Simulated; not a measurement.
# Hg2Bi4Se8, r2SCAN: a self-consistent calculation at fixed positions

Program: an electronic-structure code (development build), plane waves with its own PAW datasets. The cell is a known structure type with other elements put in, then strained and with its atoms displaced. It was generated, and needn't be a real material.

## Input

Lengths are in Å, energies in eV and positions fractional. Keys for the starting density, mixing and convergence are left out.

```yaml
crystal:
  lattice:
    - [0.022815, 4.265053, -0.012601]
    - [7.494452, -2.092712, 0.018498]
    - [-0.496028, 2.168189, -13.075995]
  atoms:
    - { symbol: Hg, position: [0.006005, 0.999079, 0.000815] }
    - { symbol: Hg, position: [0.005951, 0.50567, 0.501029] }
    - { symbol: Bi, position: [0.231536, 0.073661, 0.636256] }
    - { symbol: Bi, position: [0.769153, 0.922369, 0.368034] }
    - { symbol: Bi, position: [0.334016, 0.558021, 0.859359] }
    - { symbol: Bi, position: [0.642997, 0.442156, 0.139248] }
    - { symbol: Se, position: [0.682412, 0.306238, 0.933667] }
    - { symbol: Se, position: [0.320119, 0.690952, 0.068531] }
    - { symbol: Se, position: [0.009295, 0.82763, 0.827984] }
    - { symbol: Se, position: [0.007449, 0.175169, 0.170202] }
    - { symbol: Se, position: [0.611104, 0.814497, 0.569557] }
    - { symbol: Se, position: [0.362971, 0.174972, 0.426909] }
    - { symbol: Se, position: [0.847106, 0.366361, 0.675631] }
    - { symbol: Se, position: [0.155592, 0.639307, 0.32237] }
kpoints:
  mp_grid: { grid: [5, 3, 2], shift: [0.0, 0.5, 0.5] }
magnetization:
  spin_polarized: false
scf:
  occupations: { method: cold, width: 0.0243 }
  lower_state_search: "off"
hamiltonian:
  pseudopotentials: { kind: paw }
  xc: r2scan
basis:
  ecutwfc: 500
```

## Result

- Free energy: -121130.0225 eV per cell, -8652.1445 eV per atom (its zero depends on the PAW datasets)
- Energy extrapolated to zero smearing: -121130.0225 eV per cell
- Valence electrons: 228
- k-points at the start of the run: 15
- Spin: not polarised

Electrons near each atom are the smooth valence density's integral over a sphere (radii in Å: Hg 1.40, Bi 1.40, Se 1.40). The spheres may overlap, only waves up to 11 Å⁻¹ are summed, and the values aren't ionic charges.

| Atom | Electrons |
|---|---|
| Hg 1 | 18.54 |
| Hg 2 | 18.54 |
| Bi 3 | 12.57 |
| Bi 4 | 12.60 |
| Bi 5 | 12.56 |
| Bi 6 | 12.56 |
| Se 7 | 14.94 |
| Se 8 | 14.93 |
| Se 9 | 14.98 |
| Se 10 | 14.99 |
| Se 11 | 14.95 |
| Se 12 | 14.94 |
| Se 13 | 14.95 |
| Se 14 | 14.95 |

Long-wave Fourier components of the smooth valence density, as its integral over the cell times exp(-iG·r), in electrons:

| h k l | d, Å | Re | Im |
|---|---|---|---|
| 0 0 1 | 13.069 | 0.50 | -0.16 |
| 0 1 0 | 7.499 | -4.89 | 1.61 |
| 0 1 -1 | 6.621 | 1.42 | -1.36 |
| 0 0 2 | 6.534 | 32.1 | -0.62 |
| 0 1 1 | 6.394 | -1.60 | -2.08 |
| 0 1 -2 | 5.028 | 23.1 | -0.99 |
| 0 1 2 | 4.831 | -9.97 | 2.22 |
| 0 0 3 | 4.356 | 0.31 | -1.20 |
| 1 0 0 | 4.067 | 32.5 | -4.82 |
| 1 0 1 | 4.061 | -4.87 | 0.79 |
| 1 -1 1 | 4.052 | 35.6 | -3.53 |
| 1 -1 0 | 4.031 | -7.14 | -0.49 |
| 0 1 -3 | 3.835 | 26.4 | 0.36 |
| 0 2 0 | 3.750 | 2.52 | -1.58 |

This state isn't known to be the ground state.
